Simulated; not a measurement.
# Nb4Cu4O4H4, a composed functional: a self-consistent calculation at fixed positions

Program: an electronic-structure code (development build), plane waves with its own PAW datasets. The cell is a known structure type with other elements put in, at an estimated volume. It was generated, and needn't be a real material.

## Input

Lengths are in Å, energies in eV and positions fractional. Keys for the starting density, mixing and convergence are left out.

```yaml
crystal:
  lattice:
    - [5.600648, 0.0, 0.0]
    - [0.0, 6.736414, 0.0]
    - [-2.086017, 0.0, 4.938301]
  atoms:
    - { symbol: Nb, position: [0.3721, 0.38357, 0.7381] }
    - { symbol: Nb, position: [0.1279, 0.88357, 0.2619] }
    - { symbol: Nb, position: [0.6279, 0.61643, 0.2619] }
    - { symbol: Nb, position: [0.8721, 0.11643, 0.7381] }
    - { symbol: Cu, position: [0.25725, 0.1225, 0.99112] }
    - { symbol: Cu, position: [0.24275, 0.6225, 0.00888] }
    - { symbol: Cu, position: [0.74275, 0.8775, 0.00888] }
    - { symbol: Cu, position: [0.75725, 0.3775, 0.99112] }
    - { symbol: O, position: [0.1611, 0.36452, 0.1783] }
    - { symbol: O, position: [0.3389, 0.86452, 0.8217] }
    - { symbol: O, position: [0.8389, 0.63548, 0.8217] }
    - { symbol: O, position: [0.6611, 0.13548, 0.1783] }
    - { symbol: H, position: [0.208722, 0.370302, 0.383113] }
    - { symbol: H, position: [0.291278, 0.870302, 0.616887] }
    - { symbol: H, position: [0.791278, 0.629698, 0.616887] }
    - { symbol: H, position: [0.708722, 0.129698, 0.383113] }
kpoints:
  mp_grid: { grid: [4, 3, 4], shift: [0.5, 0.5, 0.5] }
magnetization:
  spin_polarized: false
scf:
  occupations: { method: fermi_dirac, width: 0.0988 }
  lower_state_search: "off"
hamiltonian:
  pseudopotentials: { kind: paw }
  xc:
    exchange: { pbe: { weight: 1.0, kappa: 1.113, mu: 0.1553 } }
    correlation: pbe
basis:
  ecutwfc: 420
```

## Result

- Free energy: -46731.9239 eV per cell, -2920.7452 eV per atom (its zero depends on the PAW datasets)
- Energy extrapolated to zero smearing: -46731.7205 eV per cell
- Valence electrons: 156
- k-points at the start of the run: 16
- Spin: not polarised

Electrons near each atom are the smooth valence density's integral over a sphere (radii in Å: Nb 1.40, Cu 1.40, O 0.95, H 0.66). The spheres may overlap, only waves up to 11 Å⁻¹ are summed, and the values aren't ionic charges.

| Atom | Electrons |
|---|---|
| Nb 1 | 11.73 |
| Nb 2 | 11.73 |
| Nb 3 | 11.73 |
| Nb 4 | 11.73 |
| Cu 5 | 19.57 |
| Cu 6 | 19.57 |
| Cu 7 | 19.57 |
| Cu 8 | 19.57 |
| O 9 | 5.73 |
| O 10 | 5.73 |
| O 11 | 5.73 |
| O 12 | 5.73 |
| H 13 | 1.01 |
| H 14 | 1.01 |
| H 15 | 1.01 |
| H 16 | 1.01 |

Long-wave Fourier components of the smooth valence density, as its integral over the cell times exp(-iG·r), in electrons:

| h k l | d, Å | Re | Im |
|---|---|---|---|
| 0 0 1 | 4.938 | 72.0 | 0.00 |
| 1 1 0 | 4.096 | 8.93 | 0.00 |
| 1 -1 0 | 4.096 | 8.93 | 0.00 |
| 0 1 1 | 3.983 | 11.0 | 0.00 |
| 0 1 -1 | 3.983 | -11.0 | 0.00 |
| 1 1 -1 | 3.778 | -1.56 | 0.00 |
| 1 -1 -1 | 3.778 | -1.56 | 0.00 |
| 0 2 0 | 3.368 | 2.47 | 0.00 |
| 1 2 0 | 2.820 | -22.1 | 0.00 |
| 1 -2 0 | 2.820 | 22.1 | 0.00 |
| 0 2 1 | 2.783 | 0.96 | 0.00 |
| 0 2 -1 | 2.783 | 0.96 | 0.00 |
| 2 0 -1 | 2.772 | -18.3 | 0.00 |
| 1 1 1 | 2.761 | -6.02 | 0.00 |

This state isn't known to be the ground state.
